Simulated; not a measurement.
# Co4Ga4Ge4, LDA with spin-orbit coupling: a self-consistent calculation at fixed positions

Program: an electronic-structure code (development build), plane waves with its own PAW datasets. The cell is a known structure type with other elements put in, at an estimated volume. It was generated, and needn't be a real material.

## Input

Lengths are in Å, energies in eV and positions fractional. Keys for the starting density, mixing and convergence are left out.

```yaml
crystal:
  lattice:
    - [6.65591, 0.0, 0.0]
    - [0.0, 4.152188, 0.0]
    - [0.0, 0.0, 6.662591]
  atoms:
    - { symbol: Co, position: [0.803, 0.25, 0.608] }
    - { symbol: Co, position: [0.697, 0.75, 0.108] }
    - { symbol: Co, position: [0.303, 0.25, 0.892] }
    - { symbol: Co, position: [0.197, 0.75, 0.392] }
    - { symbol: Ga, position: [0.169, 0.25, 0.576] }
    - { symbol: Ga, position: [0.331, 0.75, 0.076] }
    - { symbol: Ga, position: [0.669, 0.25, 0.924] }
    - { symbol: Ga, position: [0.831, 0.75, 0.424] }
    - { symbol: Ge, position: [0.014, 0.25, 0.183] }
    - { symbol: Ge, position: [0.486, 0.75, 0.683] }
    - { symbol: Ge, position: [0.514, 0.25, 0.317] }
    - { symbol: Ge, position: [0.986, 0.75, 0.817] }
kpoints:
  mp_grid: { grid: [3, 4, 3], shift: [0.5, 0.5, 0.5] }
magnetization:
  noncollinear: true
  spin_orbit: true
scf:
  occupations: { method: fermi_dirac }
hamiltonian:
  pseudopotentials: { kind: paw_fr }
  xc: lda
basis:
  ecutwfc: 420
```

## Result

- Free energy: -51941.1637 eV per cell, -4328.4303 eV per atom (its zero depends on the PAW datasets)
- Energy extrapolated to zero smearing: -51940.9990 eV per cell
- Valence electrons: 176
- k-points at the start of the run: 8
- Spin: spinor wavefunctions, with every site's spin moment under 0.01 μB

Electrons near each atom are the smooth valence density's integral over a sphere (radii in Å: Co 1.39, Ga 1.40, Ge 1.40). The spheres may overlap, only waves up to 11 Å⁻¹ are summed, and the values aren't ionic charges.

| Atom | Electrons |
|---|---|
| Co 1 | 16.78 |
| Co 2 | 16.78 |
| Co 3 | 16.78 |
| Co 4 | 16.78 |
| Ga 5 | 12.30 |
| Ga 6 | 12.30 |
| Ga 7 | 12.30 |
| Ga 8 | 12.30 |
| Ge 9 | 12.72 |
| Ge 10 | 12.72 |
| Ge 11 | 12.72 |
| Ge 12 | 12.72 |

Long-wave Fourier components of the smooth valence density, as its integral over the cell times exp(-iG·r), in electrons:

| h k l | d, Å | Re | Im |
|---|---|---|---|
| 1 0 1 | 4.709 | -15.1 | 0.00 |
| 1 0 -1 | 4.709 | -15.1 | 0.00 |
| 0 1 1 | 3.524 | 14.1 | 0.00 |
| 0 1 -1 | 3.524 | -14.1 | 0.00 |
| 0 0 2 | 3.331 | 6.20 | 0.00 |
| 2 0 0 | 3.328 | -21.8 | 0.00 |
| 1 1 1 | 3.114 | -10.5 | 0.00 |
| 1 1 -1 | 3.114 | -10.5 | 0.00 |
| 1 -1 1 | 3.114 | 10.5 | 0.00 |
| 1 -1 -1 | 3.114 | 10.5 | 0.00 |
| 1 0 2 | 2.979 | 18.2 | 0.00 |
| 1 0 -2 | 2.979 | -18.2 | 0.00 |
| 2 0 1 | 2.977 | -11.6 | 0.00 |
| 2 0 -1 | 2.977 | 11.6 | 0.00 |

This state isn't known to be the ground state.
